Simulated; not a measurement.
# Ga2N2, revPBE: a self-consistent calculation at fixed positions

Program: an electronic-structure code (development build), plane waves with its own PAW datasets. The cell is strained, with displaced atoms. It was generated, and needn't be a real material.

## Input

Lengths are in Å, energies in eV and positions fractional. Keys for the starting density, mixing and convergence are left out.

```yaml
crystal:
  lattice:
    - [1.56451, 2.757202, -0.010192]
    - [-1.582034, 2.76732, 0.05055]
    - [-0.098676, 0.037852, 5.114898]
  atoms:
    - { symbol: Ga, position: [0.350899, 0.330644, 0.994834] }
    - { symbol: Ga, position: [0.674743, 0.682561, 0.494455] }
    - { symbol: "N", position: [0.323027, 0.323989, 0.38415] }
    - { symbol: "N", position: [0.67629, 0.671827, 0.880066] }
kpoints:
  mp_grid: { grid: [7, 7, 4], shift: [0.5, 0.0, 0.5] }
magnetization:
  spin_polarized: false
scf:
  occupations: { method: fermi_dirac, width: 0.0253 }
  lower_state_search: "off"
hamiltonian:
  pseudopotentials: { kind: paw }
  xc: revpbe
basis:
  ecutwfc: 420
```

## Result

- Free energy: -8345.5629 eV per cell, -2086.3907 eV per atom (its zero depends on the PAW datasets)
- Energy extrapolated to zero smearing: -8345.5629 eV per cell
- Valence electrons: 36
- k-points at the start of the run: 98
- Spin: not polarised

Electrons near each atom are the smooth valence density's integral over a sphere (radii in Å: Ga 1.40, N 1.02). The spheres may overlap, only waves up to 11 Å⁻¹ are summed, and the values aren't ionic charges.

| Atom | Electrons |
|---|---|
| Ga 1 | 13.07 |
| Ga 2 | 13.19 |
| N 3 | 5.09 |
| N 4 | 5.05 |

Long-wave Fourier components of the smooth valence density, as its integral over the cell times exp(-iG·r), in electrons:

| h k l | d, Å | Re | Im |
|---|---|---|---|
| 0 0 1 | 5.112 | -0.08 | 0.06 |
| 1 1 0 | 2.762 | -12.9 | 1.03 |
| 0 1 0 | 2.740 | -10.7 | 0.27 |
| 1 0 0 | 2.726 | -11.9 | 0.71 |
| 0 0 2 | 2.556 | 17.0 | 7.16 |
| 0 1 1 | 2.457 | -3.61 | -10.7 |
| 1 1 1 | 2.445 | 4.42 | 10.2 |
| 1 0 -1 | 2.432 | 1.92 | -9.75 |
| 1 1 -1 | 2.415 | -0.90 | 10.0 |
| 1 0 1 | 2.380 | -3.96 | -9.80 |
| 0 1 -1 | 2.375 | 2.23 | -10.4 |
| 0 1 2 | 1.908 | -6.22 | -1.97 |
| 1 1 2 | 1.890 | -7.16 | -1.72 |
| 1 0 -2 | 1.889 | -7.09 | 2.57 |

This state isn't known to be the ground state.
